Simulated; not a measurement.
# Sc2Ge2Au2, PBE: a self-consistent calculation at fixed positions

Program: an electronic-structure code (development build), plane waves with its own PAW datasets. The cell is disordered. It was generated, and needn't be a real material.

## Input

Lengths are in Å, energies in eV and positions fractional. Keys for the starting density, mixing and convergence are left out.

```yaml
crystal:
  lattice:
    - [5.308008, 0.265349, 0.341778]
    - [-0.762515, 4.534997, -0.43727]
    - [0.403449, 0.462745, 4.668773]
  atoms:
    - { symbol: Sc, position: [0.402001, 0.074941, 0.683139] }
    - { symbol: Sc, position: [0.258027, 0.697901, 0.20136] }
    - { symbol: Ge, position: [0.015967, 0.170555, 0.349175] }
    - { symbol: Ge, position: [0.560117, 0.271118, 0.158517] }
    - { symbol: Au, position: [0.734752, 0.70167, 0.405361] }
    - { symbol: Au, position: [0.87716, 0.008931, 0.860156] }
kpoints:
  mp_grid: { grid: [4, 4, 4], shift: [0.0, 0.5, 0.0] }
magnetization:
  spin_polarized: false
scf:
  occupations: { method: fermi_dirac }
  lower_state_search: "off"
hamiltonian:
  pseudopotentials: { kind: paw }
  xc: pbe
basis:
  ecutwfc: 420
```

## Result

- Free energy: -39160.5950 eV per cell, -6526.7658 eV per atom (its zero depends on the PAW datasets)
- Energy extrapolated to zero smearing: -39160.5209 eV per cell
- Valence electrons: 88
- k-points at the start of the run: 32
- Spin: not polarised

Electrons near each atom are the smooth valence density's integral over a sphere (radii in Å: Sc 1.40, Ge 1.40, Au 1.40). The spheres may overlap, only waves up to 11 Å⁻¹ are summed, and the values aren't ionic charges.

| Atom | Electrons |
|---|---|
| Sc 1 | 9.75 |
| Sc 2 | 9.72 |
| Ge 3 | 13.29 |
| Ge 4 | 13.36 |
| Au 5 | 18.10 |
| Au 6 | 18.11 |

Long-wave Fourier components of the smooth valence density, as the integral over the cell of the density times exp(-iG·r), in electrons:

| h k l | d, Å | Re | Im |
|---|---|---|---|
| 1 0 0 | 5.223 | 3.02 | 16.4 |
| 0 0 1 | 4.653 | -4.28 | -16.5 |
| 0 1 0 | 4.585 | 19.4 | -4.04 |
| 1 0 1 | 3.774 | -2.50 | 0.02 |
| 1 -1 0 | 3.674 | 15.7 | 1.77 |
| 0 1 1 | 3.278 | 4.97 | 8.98 |
| 1 1 0 | 3.255 | 6.47 | 3.68 |
| 0 1 -1 | 3.254 | 3.92 | -23.9 |
| 1 0 -1 | 3.236 | -1.70 | -5.13 |
| 1 -1 1 | 3.038 | -11.5 | 0.80 |
| 1 1 1 | 2.804 | 12.5 | 12.9 |
| 1 -1 -1 | 2.750 | -6.87 | 0.27 |
| 2 0 0 | 2.612 | 1.98 | 6.08 |
| 1 1 -1 | 2.549 | 21.6 | 22.3 |

This state isn't known to be the ground state.
